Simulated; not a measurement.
# Cl2O2Tm2, LDA with spin-orbit coupling: a self-consistent calculation at fixed positions

Program: an electronic-structure code (development build), plane waves with its own PAW datasets. The cell is a known structure type with other elements put in, at an estimated volume. It was generated, and needn't be a real material.

## Input

Lengths are in Å, energies in eV and positions fractional. Keys for the starting density, mixing and convergence are left out.

```yaml
crystal:
  lattice:
    - [3.961457, 0.0, 0.0]
    - [0.0, 3.961457, 0.0]
    - [0.0, 0.0, 6.618496]
  atoms:
    - { symbol: Cl, position: [0.0, 0.5, 0.635] }
    - { symbol: Cl, position: [0.5, 0.0, 0.365] }
    - { symbol: O, position: [0.0, 0.0, 0.0] }
    - { symbol: O, position: [0.5, 0.5, 0.0] }
    - { symbol: Tm, position: [0.0, 0.5, 0.178], spin: 2, spin_axis: [0.0, 0.0, 1.0] }
    - { symbol: Tm, position: [0.5, 0.0, 0.822], spin: 2, spin_axis: [0.0, 0.0, 1.0] }
kpoints:
  mp_grid: { grid: [5, 5, 3], shift: [0.5, 0.5, 0.0] }
magnetization:
  noncollinear: true
  spin_orbit: true
scf:
  occupations: { method: fermi_dirac, width: 0.014 }
hamiltonian:
  pseudopotentials: { kind: paw_fr }
  xc: lda
basis:
  ecutwfc: 420
```

## Result

- Free energy: -28603.7282 eV per cell, -4767.2880 eV per atom (its zero depends on the PAW datasets)
- Energy extrapolated to zero smearing: -28603.7216 eV per cell
- Valence electrons: 72
- k-points at the start of the run: 12
- Spin: spinor wavefunctions
- Total spin moment of the cell: about (0.0, 0.0, 3.5) μB

Electrons near each atom are the smooth valence density's integral over a sphere (radii in Å: Cl 1.28, O 0.95, Tm 1.40). The spheres may overlap, only waves up to 11 Å⁻¹ are summed, and the values aren't ionic charges. The spin moments are the program's own, under a smooth weight round each atom that overlaps its neighbours', so an atom can show some of a neighbour's spin and they needn't add up to the total.

| Atom | Electrons | Spin moment (x, y, z), μB |
|---|---|---|
| Cl 1 | 6.21 | 0.00, 0.00, 0.03 |
| Cl 2 | 6.21 | 0.00, 0.00, 0.03 |
| O 3 | 5.63 | 0.00, 0.00, 0.18 |
| O 4 | 5.63 | 0.00, 0.00, 0.18 |
| Tm 5 | 20.75 | 0.00, 0.00, 1.51 |
| Tm 6 | 20.75 | 0.00, 0.00, 1.51 |

Long-wave Fourier components of the smooth valence density, as its integral over the cell times exp(-iG·r), in electrons:

| h k l | d, Å | Re | Im |
|---|---|---|---|
| 0 0 1 | 6.619 | 21.6 | 0.00 |
| 0 1 1 | 3.399 | 0.00 | 23.9 |
| 0 1 -1 | 3.399 | 0.00 | -23.9 |
| 1 0 1 | 3.399 | 0.00 | -23.9 |
| 1 0 -1 | 3.399 | 0.00 | 23.9 |
| 0 0 2 | 3.309 | -11.7 | 0.00 |
| 1 1 0 | 2.801 | -27.7 | 0.00 |
| 1 -1 0 | 2.801 | -27.7 | 0.00 |
| 1 1 1 | 2.580 | -0.75 | 0.00 |
| 1 1 -1 | 2.580 | -0.75 | 0.00 |
| 1 -1 1 | 2.580 | -0.75 | 0.00 |
| 1 -1 -1 | 2.580 | -0.75 | 0.00 |
| 0 1 2 | 2.540 | 0.00 | 27.4 |
| 0 1 -2 | 2.540 | 0.00 | -27.4 |

This state isn't known to be the ground state. An open f shell has many self-consistent states, and a run often ends in a higher one.
